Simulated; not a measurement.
# Li2Mn4O8, PBE: a self-consistent calculation at fixed positions

Program: an electronic-structure code (development build), plane waves with its own PAW datasets. The cell is a slab in vacuum. It was generated, and needn't be a real material.

## Input

Lengths are in Å, energies in eV and positions fractional. Keys for the starting density, mixing and convergence are left out.

```yaml
crystal:
  lattice:
    - [5.821714, 0.0, 0.0]
    - [2.892317, 5.046926, 0.0]
    - [0.0, 0.0, 14.102658]
  atoms:
    - { symbol: Li, position: [0.287844, 0.315274, 0.177737] }
    - { symbol: Li, position: [0.956595, 0.973513, 0.086398] }
    - { symbol: Mn, position: [0.801685, 0.818771, 0.295351] }
    - { symbol: Mn, position: [0.271322, 0.811375, 0.304992] }
    - { symbol: Mn, position: [0.635356, 0.639168, 0.1392] }
    - { symbol: Mn, position: [0.790146, 0.339602, 0.304573] }
    - { symbol: O, position: [0.492665, 0.507789, 0.224575] }
    - { symbol: O, position: [0.339535, 0.772245, 0.044235] }
    - { symbol: O, position: [0.292209, 0.297445, 0.037597] }
    - { symbol: O, position: [0.774197, 0.31483, 0.03652] }
    - { symbol: O, position: [0.909588, 0.508844, 0.222348] }
    - { symbol: O, position: [0.794514, 0.781258, 0.049205] }
    - { symbol: O, position: [0.465979, 0.959626, 0.226613] }
    - { symbol: O, position: [0.961329, 0.993822, 0.230947] }
kpoints:
  mp_grid: { grid: [4, 4, 1], shift: [0.5, 0.5, 0.0] }
magnetization:
  spin_polarized: false
scf:
  occupations: { method: fermi_dirac }
  lower_state_search: "off"
hamiltonian:
  pseudopotentials: { kind: paw }
  xc: pbe
basis:
  ecutwfc: 420
```

## Result

- Free energy: -20525.8448 eV per cell, -1466.1318 eV per atom (its zero depends on the PAW datasets)
- Energy extrapolated to zero smearing: -20525.3830 eV per cell
- Valence electrons: 114
- k-points at the start of the run: 8
- Spin: not polarised

Electrons near each atom are the smooth valence density's integral over a sphere (radii in Å: Li 1.40, Mn 1.40, O 0.95). The spheres may overlap, only waves up to 11 Å⁻¹ are summed, and the values aren't ionic charges.

| Atom | Electrons |
|---|---|
| Li 1 | 3.36 |
| Li 2 | 3.69 |
| Mn 3 | 14.87 |
| Mn 4 | 14.68 |
| Mn 5 | 15.47 |
| Mn 6 | 14.87 |
| O 7 | 5.71 |
| O 8 | 5.29 |
| O 9 | 5.15 |
| O 10 | 5.26 |
| O 11 | 5.75 |
| O 12 | 5.33 |
| O 13 | 5.60 |
| O 14 | 5.63 |

Long-wave Fourier components of the smooth valence density, as the integral over the cell of the density times exp(-iG·r), in electrons:

| h k l | d, Å | Re | Im |
|---|---|---|---|
| 0 0 1 | 14.103 | 25.8 | -86.4 |
| 0 0 2 | 7.051 | -37.7 | -11.0 |
| 1 0 0 | 5.051 | -3.99 | 23.4 |
| 0 1 0 | 5.047 | -5.51 | 23.4 |
| 1 1 0 | 5.035 | 9.21 | -21.6 |
| 1 0 1 | 4.755 | 12.4 | 5.19 |
| 1 0 -1 | 4.755 | -27.2 | 1.70 |
| 0 1 1 | 4.752 | 13.8 | 5.52 |
| 0 1 -1 | 4.752 | -27.1 | -0.48 |
| 1 1 1 | 4.742 | -22.5 | -13.6 |
| 1 1 -1 | 4.742 | 12.7 | 2.99 |
| 0 0 3 | 4.701 | 23.5 | 17.6 |
| 1 0 2 | 4.106 | 0.60 | -0.97 |
| 1 0 -2 | 4.106 | -5.64 | -21.9 |

This state isn't known to be the ground state. Spin polarisation was switched off, and a magnetic state may lie much lower.
